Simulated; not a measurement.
# SrSi6, HSE06: a self-consistent calculation at fixed positions

Program: an electronic-structure code (development build), plane waves with its own PAW datasets. The cell is a known structure type with other elements put in, at an estimated volume. It was generated, and needn't be a real material.

## Input

Lengths are in Å, energies in eV and positions fractional. Keys for the starting density, mixing and convergence are left out.

```yaml
crystal:
  lattice:
    - [5.18857, 0.0, 0.0]
    - [0.0, 5.18857, 0.0]
    - [0.0, 0.0, 5.18857]
  atoms:
    - { symbol: Sr, position: [0.0, 0.0, 0.0] }
    - { symbol: Si, position: [0.207, 0.5, 0.5] }
    - { symbol: Si, position: [0.5, 0.207, 0.5] }
    - { symbol: Si, position: [0.793, 0.5, 0.5] }
    - { symbol: Si, position: [0.5, 0.793, 0.5] }
    - { symbol: Si, position: [0.5, 0.5, 0.207] }
    - { symbol: Si, position: [0.5, 0.5, 0.793] }
kpoints:
  mp_grid: { grid: [2, 2, 2], shift: [0, 0, 0] }
magnetization:
  spin_polarized: false
scf:
  occupations: { method: cold, width: 0.0308 }
hamiltonian:
  pseudopotentials: { kind: paw }
  xc: hse06
basis:
  ecutwfc: 420
```

## Result

The hybrid ran on the mesh above. Its free energy and density were then corrected to a 4×4×4 mesh, by adding the change that a PBE run showed between the two meshes.

- Free energy: -7355.1379 eV per cell, -1050.7340 eV per atom (its zero depends on the PAW datasets)
- Valence electrons: 34
- k-points at the start of the run: 4
- Spin: not polarised

Electrons near each atom are the smooth valence density's integral over a sphere (radii in Å: Sr 1.40, Si 1.40). The spheres may overlap, only waves up to 11 Å⁻¹ are summed, and the values aren't ionic charges.

| Atom | Electrons |
|---|---|
| Sr 1 | 7.91 |
| Si 2 | 4.47 |
| Si 3 | 4.47 |
| Si 4 | 4.47 |
| Si 5 | 4.47 |
| Si 6 | 4.47 |
| Si 7 | 4.47 |

Long-wave Fourier components of the smooth valence density, as its integral over the cell times exp(-iG·r), in electrons:

| h k l | d, Å | Re | Im |
|---|---|---|---|
| 0 0 1 | 5.189 | -2.04 | 0.00 |
| 0 1 0 | 5.189 | -2.04 | 0.00 |
| 1 0 0 | 5.189 | -2.04 | 0.00 |
| 0 1 1 | 3.669 | 7.25 | 0.00 |
| 0 1 -1 | 3.669 | 7.25 | 0.00 |
| 1 0 1 | 3.669 | 7.25 | 0.00 |
| 1 0 -1 | 3.669 | 7.25 | 0.00 |
| 1 1 0 | 3.669 | 7.25 | 0.00 |
| 1 -1 0 | 3.669 | 7.25 | 0.00 |
| 1 1 1 | 2.996 | 6.05 | 0.00 |
| 1 1 -1 | 2.996 | 6.05 | 0.00 |
| 1 -1 1 | 2.996 | 6.05 | 0.00 |
| 1 -1 -1 | 2.996 | 6.05 | 0.00 |
| 0 0 2 | 2.594 | 5.50 | 0.00 |

This state isn't known to be the ground state.
